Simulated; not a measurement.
# S4Ta2, PBE: a self-consistent calculation at fixed positions

Program: an electronic-structure code (development build), plane waves with its own PAW datasets. The cell is a known structure type with other elements put in, at an estimated volume. It was generated, and needn't be a real material.

## Input

Lengths are in Å, energies in eV and positions fractional. Keys for the starting density, mixing and convergence are left out.

```yaml
crystal:
  lattice:
    - [3.724893, 0.0, 0.0]
    - [0.0, 3.724893, 0.0]
    - [0.0, 0.0, 7.599693]
  atoms:
    - { symbol: S, position: [0.0, 0.0, 0.0] }
    - { symbol: S, position: [0.5, 0.5, 0.0] }
    - { symbol: S, position: [0.5, 0.0, 0.63] }
    - { symbol: S, position: [0.0, 0.5, 0.37] }
    - { symbol: Ta, position: [0.5, 0.0, 0.27] }
    - { symbol: Ta, position: [0.0, 0.5, 0.73] }
kpoints:
  mp_grid: { grid: [5, 5, 3], shift: [0.0, 0.0, 0.5] }
magnetization:
  spin_polarized: false
scf:
  occupations: { method: methfessel_paxton, width: 0.0234 }
  lower_state_search: "off"
hamiltonian:
  pseudopotentials: { kind: paw }
  xc: pbe
basis:
  ecutwfc: 420
```

## Result

- Free energy: -23473.3968 eV per cell, -3912.2328 eV per atom (its zero depends on the PAW datasets)
- Energy extrapolated to zero smearing: -23473.3964 eV per cell
- Valence electrons: 50
- k-points at the start of the run: 12
- Spin: not polarised

Electrons near each atom are the smooth valence density's integral over a sphere (radii in Å: S 1.32, Ta 1.40). The spheres may overlap, only waves up to 11 Å⁻¹ are summed, and the values aren't ionic charges.

| Atom | Electrons |
|---|---|
| S 1 | 5.35 |
| S 2 | 5.35 |
| S 3 | 5.37 |
| S 4 | 5.37 |
| Ta 5 | 10.89 |
| Ta 6 | 10.89 |

Long-wave Fourier components of the smooth valence density, as its integral over the cell times exp(-iG·r), in electrons:

| h k l | d, Å | Re | Im |
|---|---|---|---|
| 0 0 1 | 7.600 | 0.45 | 0.00 |
| 0 0 2 | 3.800 | -9.14 | 0.00 |
| 0 1 1 | 3.345 | 0.00 | -9.98 |
| 0 1 -1 | 3.345 | 0.00 | 9.98 |
| 1 0 1 | 3.345 | 0.00 | 9.98 |
| 1 0 -1 | 3.345 | 0.00 | -9.98 |
| 0 1 2 | 2.660 | 0.00 | -1.42 |
| 0 1 -2 | 2.660 | 0.00 | 1.42 |
| 1 0 2 | 2.660 | 0.00 | 1.42 |
| 1 0 -2 | 2.660 | 0.00 | -1.42 |
| 1 1 0 | 2.634 | -11.0 | 0.00 |
| 1 -1 0 | 2.634 | -11.0 | 0.00 |
| 0 0 3 | 2.533 | 10.2 | 0.00 |
| 1 1 1 | 2.489 | 7.18 | 0.00 |

This state isn't known to be the ground state.
